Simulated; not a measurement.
# Ag2Yb2, PBE: a self-consistent calculation at fixed positions

Program: an electronic-structure code (development build), plane waves with its own PAW datasets. The cell is a known structure type with other elements put in, at an estimated volume. It was generated, and needn't be a real material.

## Input

Lengths are in Å, energies in eV and positions fractional. Keys for the starting density, mixing and convergence are left out.

```yaml
crystal:
  lattice:
    - [3.57464264, 0.0, 0.0]
    - [0.0, 3.57464264, 0.0]
    - [0.0, 0.0, 7.14928528]
  atoms:
    - { symbol: Ag, position: [0.0, 0.0, 0.0] }
    - { symbol: Ag, position: [0.0, 0.0, 0.5] }
    - { symbol: Yb, position: [0.5, 0.5, 0.25] }
    - { symbol: Yb, position: [0.5, 0.5, 0.75] }
kpoints:
  mp_grid: { grid: [5, 5, 3], shift: [0.5, 0.5, 0.5] }
magnetization:
  spin_polarized: false
scf:
  occupations: { method: fermi_dirac }
hamiltonian:
  pseudopotentials: { kind: paw }
  xc: pbe
basis:
  ecutwfc: 420
```

## Result

- Free energy: -42772.5269 eV per cell, -10693.1317 eV per atom (its zero depends on the PAW datasets)
- Energy extrapolated to zero smearing: -42772.4212 eV per cell
- Valence electrons: 86
- k-points at the start of the run: 12
- Spin: not polarised

Electrons near each atom are the smooth valence density's integral over a sphere (radii in Å: Ag 1.40, Yb 1.40). The spheres may overlap, only waves up to 11 Å⁻¹ are summed, and the values aren't ionic charges.

| Atom | Electrons |
|---|---|
| Ag 1 | 18.14 |
| Ag 2 | 18.14 |
| Yb 3 | 22.06 |
| Yb 4 | 22.06 |

Long-wave Fourier components of the smooth valence density, as its integral over the cell times exp(-iG·r), in electrons:

| h k l | d, Å | Re | Im |
|---|---|---|---|
| 0 0 2 | 3.575 | -7.78 | 0.00 |
| 0 1 0 | 3.575 | -7.74 | 0.00 |
| 1 0 0 | 3.575 | -7.74 | 0.00 |
| 0 1 2 | 2.528 | 51.2 | 0.00 |
| 0 1 -2 | 2.528 | 51.2 | 0.00 |
| 1 0 2 | 2.528 | 51.2 | 0.00 |
| 1 0 -2 | 2.528 | 51.2 | 0.00 |
| 1 1 0 | 2.528 | 51.2 | 0.00 |
| 1 -1 0 | 2.528 | 51.2 | 0.00 |
| 1 1 2 | 2.064 | -7.51 | 0.00 |
| 1 1 -2 | 2.064 | -7.51 | 0.00 |
| 1 -1 2 | 2.064 | -7.51 | 0.00 |
| 1 -1 -2 | 2.064 | -7.51 | 0.00 |
| 0 0 4 | 1.787 | 34.9 | 0.00 |

This state isn't known to be the ground state.
